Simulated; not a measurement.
# Eu2Ni2Pb2, a composed functional: a self-consistent calculation at fixed positions

Program: an electronic-structure code (development build), plane waves with its own PAW datasets. The cell is a known structure type with other elements put in, at an estimated volume. It was generated, and needn't be a real material.

## Input

Lengths are in Å, energies in eV and positions fractional. Keys for the starting density, mixing and convergence are left out.

```yaml
crystal:
  lattice:
    - [4.28548919, 0.0, 0.0]
    - [0.0, 4.28548919, 0.0]
    - [0.0, 0.0, 8.38883064]
  atoms:
    - { symbol: Eu, position: [0.0, 0.0, 0.25], spin: 7.0 }
    - { symbol: Eu, position: [0.0, 0.0, 0.75], spin: 7.0 }
    - { symbol: Ni, position: [0.5, 0.5, 0.0], spin: 2.0 }
    - { symbol: Ni, position: [0.5, 0.5, 0.5], spin: 2.0 }
    - { symbol: Pb, position: [0.0, 0.5, 0.0] }
    - { symbol: Pb, position: [0.5, 0.0, 0.5] }
kpoints:
  mp_grid: { grid: [3, 3, 1], shift: [0, 0, 0] }
magnetization:
  spin_polarized: true
scf:
  occupations: { method: fermi_dirac }
hamiltonian:
  pseudopotentials: { kind: paw }
  xc:
    exchange: pbe
    correlation: pbe
    exx: { coeff: 0.476, omega: 0.16 }
basis:
  ecutwfc: 420
```

## Result

The hybrid ran on the mesh above. Its free energy and density were then corrected to a 4×4×2 mesh, by adding the change that a PBE run showed between the two meshes.

- Free energy: -53037.8218 eV per cell, -8839.6370 eV per atom (its zero depends on the PAW datasets)
- Valence electrons: 98
- k-points at the start of the run: 3
- Spin: collinear
- Total spin moment of the cell: about 17.2 μB

Electrons near each atom are the smooth valence density's integral over a sphere (radii in Å: Eu 1.40, Ni 1.38, Pb 1.40). The spheres may overlap, only waves up to 11 Å⁻¹ are summed, and the values aren't ionic charges. The spin moments are the program's own, from other spheres that don't overlap.

| Atom | Electrons | Spin moment, μB |
|---|---|---|
| Eu 1 | 14.98 | 6.99 |
| Eu 2 | 14.98 | 6.99 |
| Ni 3 | 18.12 | 1.06 |
| Ni 4 | 18.12 | 1.06 |
| Pb 5 | 12.89 | 0.02 |
| Pb 6 | 12.89 | 0.02 |

Long-wave Fourier components of the smooth valence density, as its integral over the cell times exp(-iG·r), in electrons:

| h k l | d, Å | Re | Im |
|---|---|---|---|
| 0 1 0 | 4.285 | -6.13 | 0.00 |
| 1 0 0 | 4.285 | -6.13 | 0.00 |
| 0 0 2 | 4.194 | 26.3 | 0.00 |
| 0 1 1 | 3.816 | -18.9 | 0.00 |
| 0 1 -1 | 3.816 | -18.9 | 0.00 |
| 1 0 1 | 3.816 | 18.9 | 0.00 |
| 1 0 -1 | 3.816 | 18.9 | 0.00 |
| 1 1 0 | 3.030 | 31.9 | 0.00 |
| 1 -1 0 | 3.030 | 31.9 | 0.00 |
| 0 1 2 | 2.998 | -46.8 | 0.00 |
| 0 1 -2 | 2.998 | -46.8 | 0.00 |
| 1 0 2 | 2.998 | -46.8 | 0.00 |
| 1 0 -2 | 2.998 | -46.8 | 0.00 |
| 1 1 2 | 2.456 | -3.54 | 0.00 |

A later search on this cell and these settings reached a state 37 meV per atom lower, so the state above isn't the ground state.
